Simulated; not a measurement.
# BaB2CoH5, PBE: a self-consistent calculation at fixed positions

Program: an electronic-structure code (development build), plane waves with its own PAW datasets. The cell is a known structure type with other elements put in, then strained and with its atoms displaced. It was generated, and needn't be a real material.

## Input

Lengths are in Å, energies in eV and positions fractional. Keys for the starting density, mixing and convergence are left out.

```yaml
crystal:
  lattice:
    - [-0.021649, 4.784754, -0.157825]
    - [3.278882, -0.013892, 0.008908]
    - [1.614856, 2.541879, -5.109539]
  atoms:
    - { symbol: Ba, position: [0.007521, 1.2e-05, 0.985602] }
    - { symbol: B, position: [0.698098, 0.226679, 0.598238] }
    - { symbol: B, position: [0.315787, 0.812021, 0.398162] }
    - { symbol: Co, position: [0.503992, 0.441543, 0.016643] }
    - { symbol: H, position: [0.504794, 0.992749, 0.003264] }
    - { symbol: H, position: [0.121093, 0.368652, 0.280448] }
    - { symbol: H, position: [0.594038, 0.370231, 0.291016] }
    - { symbol: H, position: [0.909942, 0.654786, 0.706143] }
    - { symbol: H, position: [0.38638, 0.64226, 0.726319] }
kpoints:
  mp_grid: { grid: [4, 6, 4], shift: [0.0, 0.0, 0.0] }
magnetization:
  spin_polarized: false
scf:
  occupations: { method: fermi_dirac }
  lower_state_search: "off"
hamiltonian:
  pseudopotentials: { kind: paw }
  xc: pbe
basis:
  ecutwfc: 420
```

## Result

- Free energy: -11458.3811 eV per cell, -1273.1535 eV per atom (its zero depends on the PAW datasets)
- Energy extrapolated to zero smearing: -11458.3311 eV per cell
- Valence electrons: 38
- k-points at the start of the run: 52
- Spin: not polarised

Electrons near each atom are the smooth valence density's integral over a sphere (radii in Å: Ba 1.40, B 1.15, Co 1.39, H 0.66). The spheres may overlap, only waves up to 11 Å⁻¹ are summed, and the values aren't ionic charges.

| Atom | Electrons |
|---|---|
| Ba 1 | 7.64 |
| B 2 | 2.16 |
| B 3 | 2.19 |
| Co 4 | 17.20 |
| H 5 | 0.76 |
| H 6 | 0.61 |
| H 7 | 0.60 |
| H 8 | 0.59 |
| H 9 | 0.59 |

Long-wave Fourier components of the smooth valence density, as its integral over the cell times exp(-iG·r), in electrons:

| h k l | d, Å | Re | Im |
|---|---|---|---|
| 0 0 1 | 5.027 | 18.2 | -1.03 |
| 1 0 1 | 4.426 | -10.5 | 2.30 |
| 1 0 0 | 4.212 | -11.1 | -0.03 |
| 0 1 0 | 3.122 | -8.69 | -4.61 |
| 0 1 1 | 3.113 | -8.83 | -3.05 |
| 1 0 2 | 2.830 | -7.76 | 3.27 |
| 1 -1 0 | 2.714 | 11.2 | -4.82 |
| 1 1 1 | 2.693 | 11.6 | 3.29 |
| 1 0 -1 | 2.665 | -8.17 | -1.51 |
| 0 0 2 | 2.514 | 12.6 | -1.97 |
| 1 -1 1 | 2.430 | 12.7 | -5.15 |
| 1 1 2 | 2.406 | 13.7 | 1.61 |
| 2 0 1 | 2.389 | 12.6 | -1.76 |
| 0 1 -1 | 2.350 | -6.48 | -5.09 |

This state isn't known to be the ground state.
